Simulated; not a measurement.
# La2S2O2Ag2, a composed functional: a self-consistent calculation at fixed positions

Program: an electronic-structure code (development build), plane waves with its own PAW datasets. The cell matches entry 1509432 of the Crystallography Open Database, at 1.046 times its volume per atom.

## Input

Lengths are in Å, energies in eV and positions fractional. Keys for the starting density, mixing and convergence are left out.

```yaml
crystal:
  lattice:
    - [4.12870504, 0.0, 0.0]
    - [0.0, 4.12870504, 0.0]
    - [0.0, 0.0, 9.20050498]
  atoms:
    - { symbol: La, position: [0.25, 0.25, 0.13612] }
    - { symbol: La, position: [0.75, 0.75, 0.86388] }
    - { symbol: S, position: [0.25, 0.25, 0.69432] }
    - { symbol: S, position: [0.75, 0.75, 0.30568] }
    - { symbol: O, position: [0.75, 0.25, 0.0] }
    - { symbol: O, position: [0.25, 0.75, 0.0] }
    - { symbol: Ag, position: [0.75, 0.25, 0.5] }
    - { symbol: Ag, position: [0.25, 0.75, 0.5] }
kpoints:
  mp_grid: { grid: [4, 4, 2], shift: [0.5, 0.5, 0.5] }
magnetization:
  spin_polarized: false
scf:
  occupations: { method: fermi_dirac }
  lower_state_search: "off"
hamiltonian:
  pseudopotentials: { kind: paw }
  xc: { exchange: { rpbe: 0.11, b88: 0.89 }, correlation: pbe }
basis:
  ecutwfc: 420
```

## Result

- Free energy: -30720.5078 eV per cell, -3840.0635 eV per atom (its zero depends on the PAW datasets)
- Energy extrapolated to zero smearing: -30720.5078 eV per cell
- Valence electrons: 84
- k-points at the start of the run: 3
- Spin: not polarised

Electrons near each atom are the smooth valence density's integral over a sphere (radii in Å: La 1.40, S 1.32, O 0.95, Ag 1.40). The spheres may overlap, only waves up to 11 Å⁻¹ are summed, and the values aren't ionic charges.

| Atom | Electrons |
|---|---|
| La 1 | 8.21 |
| La 2 | 8.21 |
| S 3 | 5.26 |
| S 4 | 5.26 |
| O 5 | 5.68 |
| O 6 | 5.68 |
| Ag 7 | 18.01 |
| Ag 8 | 18.01 |

Long-wave Fourier components of the smooth valence density, as its integral over the cell times exp(-iG·r), in electrons:

| h k l | d, Å | Re | Im |
|---|---|---|---|
| 0 0 1 | 9.200 | -15.5 | 0.00 |
| 0 0 2 | 4.600 | 34.0 | 0.00 |
| 0 1 1 | 3.767 | -1.51 | 0.00 |
| 0 1 -1 | 3.767 | 1.51 | 0.00 |
| 1 0 1 | 3.767 | -1.51 | 0.00 |
| 1 0 -1 | 3.767 | 1.51 | 0.00 |
| 0 1 2 | 3.073 | -11.9 | 0.00 |
| 0 1 -2 | 3.073 | 11.9 | 0.00 |
| 1 0 2 | 3.073 | -11.9 | 0.00 |
| 1 0 -2 | 3.073 | 11.9 | 0.00 |
| 0 0 3 | 3.067 | -18.7 | 0.00 |
| 1 1 0 | 2.919 | 21.1 | 0.00 |
| 1 -1 0 | 2.919 | -21.1 | 0.00 |
| 1 1 1 | 2.783 | -18.3 | 0.00 |

This state isn't known to be the ground state.
